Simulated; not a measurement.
# Se6Al4, a composed functional: a self-consistent calculation at fixed positions

Program: an electronic-structure code (development build), plane waves with its own PAW datasets. The cell is a crystal's, with a point defect. It was generated, and needn't be a real material.

## Input

Lengths are in Å, energies in eV and positions fractional. Keys for the starting density, mixing and convergence are left out.

```yaml
crystal:
  lattice:
    - [0.003231, 6.678514, -0.00387]
    - [5.79209, -3.336453, 0.007175]
    - [3.745423, 0.005419, -6.209405]
  atoms:
    - { symbol: Se, position: [0.746012, 0.339888, 0.99467] }
    - { symbol: Se, position: [0.576467, 0.326005, 0.498668] }
    - { symbol: Al, position: [0.083516, 0.005318, 0.995057] }
    - { symbol: Se, position: [0.917098, 0.0002, 0.499892] }
    - { symbol: Se, position: [0.412478, 0.649936, 0.00878] }
    - { symbol: Se, position: [0.252911, 0.665314, 0.503806] }
    - { symbol: Al, position: [0.465384, 0.083197, 0.882019] }
    - { symbol: Al, position: [0.6218, 0.083436, 0.377716] }
    - { symbol: Se, position: [0.128408, 0.413878, 0.875798] }
    - { symbol: Al, position: [0.287293, 0.402221, 0.38157] }
kpoints:
  mp_grid: { grid: [2, 2, 2], shift: [0, 0, 0] }
magnetization:
  spin_polarized: false
scf:
  occupations: { method: gaussian, width: 0.029 }
hamiltonian:
  pseudopotentials: { kind: paw }
  xc: { preset: r2scan0, exx: 0.15 }
total_charge: -2
basis:
  ecutwfc: 500
```

## Result

The hybrid ran on the mesh above. Its free energy and density were then corrected to a 3×4×3 mesh, by adding the change that an r2SCAN run showed between the two meshes.

- Free energy: -35013.1245 eV per cell, -3501.3125 eV per atom (its zero depends on the PAW datasets)
- Valence electrons: 110
- k-points at the start of the run: 8
- Spin: not polarised

Electrons near each atom are the smooth valence density's integral over a sphere (radii in Å: Se 1.40, Al 1.40). The spheres may overlap, only waves up to 11 Å⁻¹ are summed, and the values aren't ionic charges.

| Atom | Electrons |
|---|---|
| Se 1 | 15.41 |
| Se 2 | 15.43 |
| Al 3 | 2.19 |
| Se 4 | 15.27 |
| Se 5 | 15.43 |
| Se 6 | 15.42 |
| Al 7 | 2.47 |
| Al 8 | 2.48 |
| Se 9 | 15.55 |
| Al 10 | 2.52 |

Long-wave Fourier components of the smooth valence density, as its integral over the cell times exp(-iG·r), in electrons:

| h k l | d, Å | Re | Im |
|---|---|---|---|
| 0 0 1 | 6.213 | -3.34 | 8.68 |
| 1 0 0 | 5.542 | -4.90 | -5.78 |
| 1 -1 0 | 5.541 | -13.4 | 19.7 |
| 0 1 1 | 5.501 | -16.7 | -12.1 |
| 0 1 0 | 4.964 | -23.3 | -10.4 |
| 1 0 1 | 4.898 | 2.88 | 6.69 |
| 1 -1 -1 | 4.890 | -4.77 | 15.7 |
| 1 -1 1 | 3.648 | -17.4 | 9.30 |
| 1 0 -1 | 3.646 | -9.39 | -6.97 |
| 0 1 2 | 3.596 | -2.22 | -9.92 |
| 1 1 1 | 3.345 | -18.1 | -36.0 |
| 1 -2 -1 | 3.342 | -20.1 | -35.6 |
| 2 -1 0 | 3.339 | 37.4 | 18.9 |
| 0 1 -1 | 3.163 | -23.4 | 2.34 |

This state isn't known to be the ground state.
